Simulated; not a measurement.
# EuOCl3, PBE: a self-consistent calculation at fixed positions

Program: an electronic-structure code (development build), plane waves with its own PAW datasets. The system is an isolated atom, molecule or cluster in a periodic box.

## Input

Lengths are in Å, energies in eV and positions fractional. Keys for the starting density, mixing and convergence are left out.

```yaml
crystal:
  lattice:
    - [12.783301, 0.0, 0.0]
    - [0.0, 12.783301, 0.0]
    - [0.0, 0.0, 12.783301]
  atoms:
    - { symbol: Eu, position: [0.5, 0.5, 0.5] }
    - { symbol: O, position: [0.598733347, 0.598733347, 0.598733347] }
    - { symbol: Cl, position: [0.634189446, 0.365810554, 0.365810554] }
    - { symbol: Cl, position: [0.365810554, 0.634189446, 0.365810554] }
    - { symbol: Cl, position: [0.365810554, 0.365810554, 0.634189446] }
kpoints:
  mp_grid: { grid: [1, 1, 1], shift: [0.0, 0.0, 0.0] }
magnetization:
  spin_polarized: false
scf:
  occupations: { method: fermi_dirac }
  lower_state_search: "off"
hamiltonian:
  pseudopotentials: { kind: paw }
  xc: pbe
basis:
  ecutwfc: 420
```

## Result

- Free energy: -12566.8206 eV per cell, -2513.3641 eV per atom (its zero depends on the PAW datasets)
- Energy extrapolated to zero smearing: -12566.3392 eV per cell
- Valence electrons: 44
- k-points at the start of the run: 1
- Spin: not polarised

Electrons near each atom are the smooth valence density's integral over a sphere (radii in Å: Eu 1.40, O 0.95, Cl 1.28). The spheres may overlap, only waves up to 11 Å⁻¹ are summed, and the values aren't ionic charges.

| Atom | Electrons |
|---|---|
| Eu 1 | 14.53 |
| O 2 | 5.31 |
| Cl 3 | 6.02 |
| Cl 4 | 6.02 |
| Cl 5 | 6.02 |

Long-wave Fourier components of the smooth valence density, as its integral over the cell times exp(-iG·r), in electrons:

| h k l | d, Å | Re | Im |
|---|---|---|---|
| 0 0 1 | 12.783 | -34.3 | -1.58 |
| 0 1 0 | 12.783 | -34.3 | -1.58 |
| 1 0 0 | 12.783 | -34.3 | -1.58 |
| 0 1 1 | 9.039 | 29.4 | 0.90 |
| 0 1 -1 | 9.039 | 26.2 | 0.00 |
| 1 0 1 | 9.039 | 29.4 | 0.90 |
| 1 0 -1 | 9.039 | 26.2 | 0.00 |
| 1 1 0 | 9.039 | 29.4 | 0.90 |
| 1 -1 0 | 9.039 | 26.2 | 0.00 |
| 1 1 1 | 7.380 | -25.5 | -8.61 |
| 1 1 -1 | 7.380 | -22.6 | 9.26 |
| 1 -1 1 | 7.380 | -22.6 | 9.26 |
| 1 -1 -1 | 7.380 | -22.6 | -9.26 |
| 0 0 2 | 6.392 | 13.9 | 0.60 |

This state isn't known to be the ground state.
